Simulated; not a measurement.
# CrSi17C18, r2SCAN: a self-consistent calculation at fixed positions

Program: an electronic-structure code (development build), plane waves with its own PAW datasets. The cell is a crystal's, with a point defect. It was generated, and needn't be a real material.

## Input

Lengths are in Å, energies in eV and positions fractional. Keys for the starting density, mixing and convergence are left out.

```yaml
crystal:
  lattice:
    - [9.16512865, 0.0, 0.0]
    - [-4.58256432, 7.93723424, 0.0]
    - [0.0, 0.0, 4.93389426]
  atoms:
    - { symbol: Cr, position: [0.111111111, 0.888888889, 0.0], spin: 4.0 }
    - { symbol: Si, position: [0.111111111, 0.222222222, 0.0] }
    - { symbol: Si, position: [0.111111111, 0.555555556, 0.0] }
    - { symbol: Si, position: [0.444444444, 0.888888889, 0.0] }
    - { symbol: Si, position: [0.444444444, 0.222222222, 0.0] }
    - { symbol: Si, position: [0.444444444, 0.555555556, 0.0] }
    - { symbol: Si, position: [0.777777778, 0.888888889, 0.0] }
    - { symbol: Si, position: [0.777777778, 0.222222222, 0.0] }
    - { symbol: Si, position: [0.777777778, 0.555555556, 0.0] }
    - { symbol: Si, position: [0.222222222, 0.777777778, 0.5] }
    - { symbol: Si, position: [0.222222222, 0.111111111, 0.5] }
    - { symbol: Si, position: [0.222222222, 0.444444444, 0.5] }
    - { symbol: Si, position: [0.555555556, 0.777777778, 0.5] }
    - { symbol: Si, position: [0.555555556, 0.111111111, 0.5] }
    - { symbol: Si, position: [0.555555556, 0.444444444, 0.5] }
    - { symbol: Si, position: [0.888888889, 0.777777778, 0.5] }
    - { symbol: Si, position: [0.888888889, 0.111111111, 0.5] }
    - { symbol: Si, position: [0.888888889, 0.444444444, 0.5] }
    - { symbol: C, position: [0.111111111, 0.888888889, 0.379] }
    - { symbol: C, position: [0.111111111, 0.222222222, 0.379] }
    - { symbol: C, position: [0.111111111, 0.555555556, 0.379] }
    - { symbol: C, position: [0.444444444, 0.888888889, 0.379] }
    - { symbol: C, position: [0.444444444, 0.222222222, 0.379] }
    - { symbol: C, position: [0.444444444, 0.555555556, 0.379] }
    - { symbol: C, position: [0.777777778, 0.888888889, 0.379] }
    - { symbol: C, position: [0.777777778, 0.222222222, 0.379] }
    - { symbol: C, position: [0.777777778, 0.555555556, 0.379] }
    - { symbol: C, position: [0.222222222, 0.777777778, 0.879] }
    - { symbol: C, position: [0.222222222, 0.111111111, 0.879] }
    - { symbol: C, position: [0.222222222, 0.444444444, 0.879] }
    - { symbol: C, position: [0.555555556, 0.777777778, 0.879] }
    - { symbol: C, position: [0.555555556, 0.111111111, 0.879] }
    - { symbol: C, position: [0.555555556, 0.444444444, 0.879] }
    - { symbol: C, position: [0.888888889, 0.777777778, 0.879] }
    - { symbol: C, position: [0.888888889, 0.111111111, 0.879] }
    - { symbol: C, position: [0.888888889, 0.444444444, 0.879] }
kpoints:
  mp_grid: { grid: [3, 3, 4], shift: [0.0, 0.0, 0.5] }
magnetization:
  spin_polarized: true
scf:
  occupations: { method: fermi_dirac }
hamiltonian:
  pseudopotentials: { kind: paw }
  xc: r2scan
basis:
  ecutwfc: 500
total_charge: -2
```

## Result

- Free energy: -18758.6695 eV per cell, -521.0742 eV per atom (its zero depends on the PAW datasets)
- Energy extrapolated to zero smearing: -18758.5940 eV per cell
- Valence electrons: 156
- k-points at the start of the run: 8
- Spin: collinear
- Total spin moment of the cell: about 3.6 μB

Electrons near each atom are the smooth valence density's integral over a sphere (radii in Å: Cr 1.40, Si 1.40, C 1.06). The spheres may overlap, only waves up to 11 Å⁻¹ are summed, and the values aren't ionic charges. The spin moments are the program's own, from other spheres that don't overlap.

| Atom | Electrons | Spin moment, μB |
|---|---|---|
| Cr 1 | 14.83 | 2.04 |
| Si 2 | 4.75 | 0.02 |
| Si 3 | 4.75 | 0.02 |
| Si 4 | 4.75 | 0.02 |
| Si 5 | 4.75 | 0.02 |
| Si 6 | 4.73 | 0.00 |
| Si 7 | 4.75 | 0.02 |
| Si 8 | 4.75 | 0.00 |
| Si 9 | 4.75 | 0.02 |
| Si 10 | 4.73 | 0.02 |
| Si 11 | 4.73 | 0.02 |
| Si 12 | 4.73 | 0.00 |
| Si 13 | 4.73 | 0.00 |
| Si 14 | 4.73 | 0.00 |
| Si 15 | 4.73 | 0.00 |
| Si 16 | 4.73 | 0.02 |
| Si 17 | 4.73 | 0.00 |
| Si 18 | 4.73 | 0.00 |
| C 19 | 4.38 | -0.03 |
| C 20 | 4.39 | 0.00 |
| C 21 | 4.39 | 0.00 |
| C 22 | 4.39 | 0.00 |
| C 23 | 4.39 | 0.00 |
| C 24 | 4.39 | 0.00 |
| C 25 | 4.39 | 0.00 |
| C 26 | 4.40 | 0.00 |
| C 27 | 4.39 | 0.00 |
| C 28 | 4.39 | -0.03 |
| C 29 | 4.39 | -0.03 |
| C 30 | 4.40 | 0.02 |
| C 31 | 4.40 | 0.02 |
| C 32 | 4.39 | 0.01 |
| C 33 | 4.40 | 0.02 |
| C 34 | 4.39 | -0.03 |
| C 35 | 4.39 | 0.01 |
| C 36 | 4.39 | 0.01 |

Long-wave Fourier components of the smooth valence density, as its integral over the cell times exp(-iG·r), in electrons:

| h k l | d, Å | Re | Im |
|---|---|---|---|
| 0 1 0 | 7.937 | 7.58 | 6.39 |
| 1 0 0 | 7.937 | 7.58 | -6.39 |
| 1 -1 0 | 7.937 | 1.75 | -9.76 |
| 0 0 1 | 4.934 | 9.64 | 0.12 |
| 1 -2 0 | 4.583 | -4.67 | -8.09 |
| 1 1 0 | 4.583 | 9.34 | 0.00 |
| 2 -1 0 | 4.583 | -4.67 | -8.09 |
| 0 1 1 | 4.190 | 7.04 | 5.94 |
| 0 1 -1 | 4.190 | 7.08 | 5.97 |
| 1 0 1 | 4.190 | 7.08 | -5.97 |
| 1 0 -1 | 4.190 | 7.04 | -5.94 |
| 1 -1 1 | 4.190 | 1.62 | -9.06 |
| 1 -1 -1 | 4.190 | 1.63 | -9.12 |
| 0 2 0 | 3.969 | 1.46 | 9.00 |

This state isn't known to be the ground state.
